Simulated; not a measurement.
# CrY, r2SCAN: a self-consistent calculation at fixed positions

Program: an electronic-structure code (development build), plane waves with its own PAW datasets. The cell is a known structure type with other elements put in, then strained and with its atoms displaced. It was generated, and needn't be a real material.

## Input

Lengths are in Å, energies in eV and positions fractional. Keys for the starting density, mixing and convergence are left out.

```yaml
crystal:
  lattice:
    - [3.3543, 0.059919, 0.035901]
    - [0.059919, 3.541326, -0.06975]
    - [0.035901, -0.06975, 3.342587]
  atoms:
    - { symbol: Cr, position: [0.942058, 0.00452, 0.056296] }
    - { symbol: "Y", position: [0.475201, 0.5433, 0.487987] }
kpoints:
  mp_grid: { grid: [5, 5, 5], shift: [0.0, 0.5, 0.0] }
magnetization:
  spin_polarized: false
scf:
  occupations: { method: fermi_dirac, width: 0.098 }
  lower_state_search: "off"
hamiltonian:
  pseudopotentials: { kind: paw }
  xc: r2scan
basis:
  ecutwfc: 500
```

## Result

- Free energy: -7239.9967 eV per cell, -3619.9983 eV per atom (its zero depends on the PAW datasets)
- Energy extrapolated to zero smearing: -7239.9015 eV per cell
- Valence electrons: 25
- k-points at the start of the run: 63
- Spin: not polarised

Electrons near each atom are the smooth valence density's integral over a sphere (radii in Å: Cr 1.40, Y 1.40). The spheres may overlap, only waves up to 11 Å⁻¹ are summed, and the values aren't ionic charges.

| Atom | Electrons |
|---|---|
| Cr 1 | 13.24 |
| Y 2 | 9.14 |

Long-wave Fourier components of the smooth valence density, as its integral over the cell times exp(-iG·r), in electrons:

| h k l | d, Å | Re | Im |
|---|---|---|---|
| 0 1 0 | 3.537 | 4.31 | 1.41 |
| 1 0 0 | 3.352 | 3.52 | 2.66 |
| 0 0 1 | 3.340 | 3.50 | -3.94 |
| 0 1 -1 | 2.480 | 11.5 | 1.21 |
| 1 1 0 | 2.477 | 11.7 | 2.20 |
| 1 0 1 | 2.393 | 11.6 | 0.97 |
| 1 -1 0 | 2.391 | 10.7 | 4.60 |
| 0 1 1 | 2.380 | 11.0 | -3.66 |
| 1 0 -1 | 2.340 | 9.53 | 5.37 |
| 1 1 -1 | 2.002 | 2.23 | 4.70 |
| 1 -1 1 | 1.986 | 4.02 | -1.10 |
| 1 1 1 | 1.978 | 3.69 | -0.01 |
| 1 -1 -1 | 1.905 | 2.13 | 3.32 |
| 0 2 0 | 1.769 | 7.52 | -1.42 |

This state isn't known to be the ground state.
